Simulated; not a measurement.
# Os4Lu2, PBE: a self-consistent calculation at fixed positions

Program: an electronic-structure code (development build), plane waves with its own PAW datasets. The cell is a known structure type with other elements put in, then strained and with its atoms displaced. It was generated, and needn't be a real material.

## Input

Lengths are in Å, energies in eV and positions fractional. Keys for the starting density, mixing and convergence are left out.

```yaml
crystal:
  lattice:
    - [-0.001629, 3.823852, 3.921019]
    - [3.674886, 0.178808, 3.740582]
    - [3.841861, 3.810389, 0.011834]
  atoms:
    - { symbol: Os, position: [0.608014, 0.64221, 0.611867] }
    - { symbol: Os, position: [0.111099, 0.606345, 0.672104] }
    - { symbol: Os, position: [0.624136, 0.611301, 0.141306] }
    - { symbol: Os, position: [0.633012, 0.113442, 0.633034] }
    - { symbol: Lu, position: [0.039523, 0.991026, 0.996897] }
    - { symbol: Lu, position: [0.250274, 0.258633, 0.241022] }
kpoints:
  mp_grid: { grid: [4, 4, 4], shift: [0.5, 0.5, 0.5] }
magnetization:
  spin_polarized: false
scf:
  occupations: { method: fermi_dirac }
  lower_state_search: "off"
hamiltonian:
  pseudopotentials: { kind: paw }
  xc: pbe
basis:
  ecutwfc: 420
```

## Result

- Free energy: -75004.3977 eV per cell, -12500.7330 eV per atom (its zero depends on the PAW datasets)
- Energy extrapolated to zero smearing: -75004.3045 eV per cell
- Valence electrons: 114
- k-points at the start of the run: 32
- Spin: not polarised

Electrons near each atom are the smooth valence density's integral over a sphere (radii in Å: Os 1.40, Lu 1.40). The spheres may overlap, only waves up to 11 Å⁻¹ are summed, and the values aren't ionic charges.

| Atom | Electrons |
|---|---|
| Os 1 | 14.98 |
| Os 2 | 15.02 |
| Os 3 | 15.02 |
| Os 4 | 15.06 |
| Lu 5 | 23.02 |
| Lu 6 | 23.02 |

Long-wave Fourier components of the smooth valence density, as the integral over the cell of the density times exp(-iG·r), in electrons:

| h k l | d, Å | Re | Im |
|---|---|---|---|
| 1 1 1 | 4.425 | 1.26 | 1.67 |
| 1 0 0 | 4.422 | 2.94 | -8.26 |
| 0 0 1 | 4.405 | 6.28 | -1.95 |
| 0 1 0 | 4.151 | 2.28 | -2.62 |
| 1 1 0 | 3.818 | -1.85 | -2.85 |
| 0 1 1 | 3.753 | -2.37 | 1.54 |
| 1 0 1 | 3.721 | 3.85 | -5.41 |
| 1 0 -1 | 2.741 | 32.4 | -9.07 |
| 2 1 1 | 2.737 | 31.0 | -8.90 |
| 1 1 2 | 2.705 | 31.4 | -5.64 |
| 1 2 1 | 2.617 | 31.2 | -2.06 |
| 0 1 -1 | 2.598 | 30.5 | -1.93 |
| 1 -1 0 | 2.584 | 30.2 | -1.68 |
| 2 1 0 | 2.348 | 20.7 | 20.0 |

This state isn't known to be the ground state.
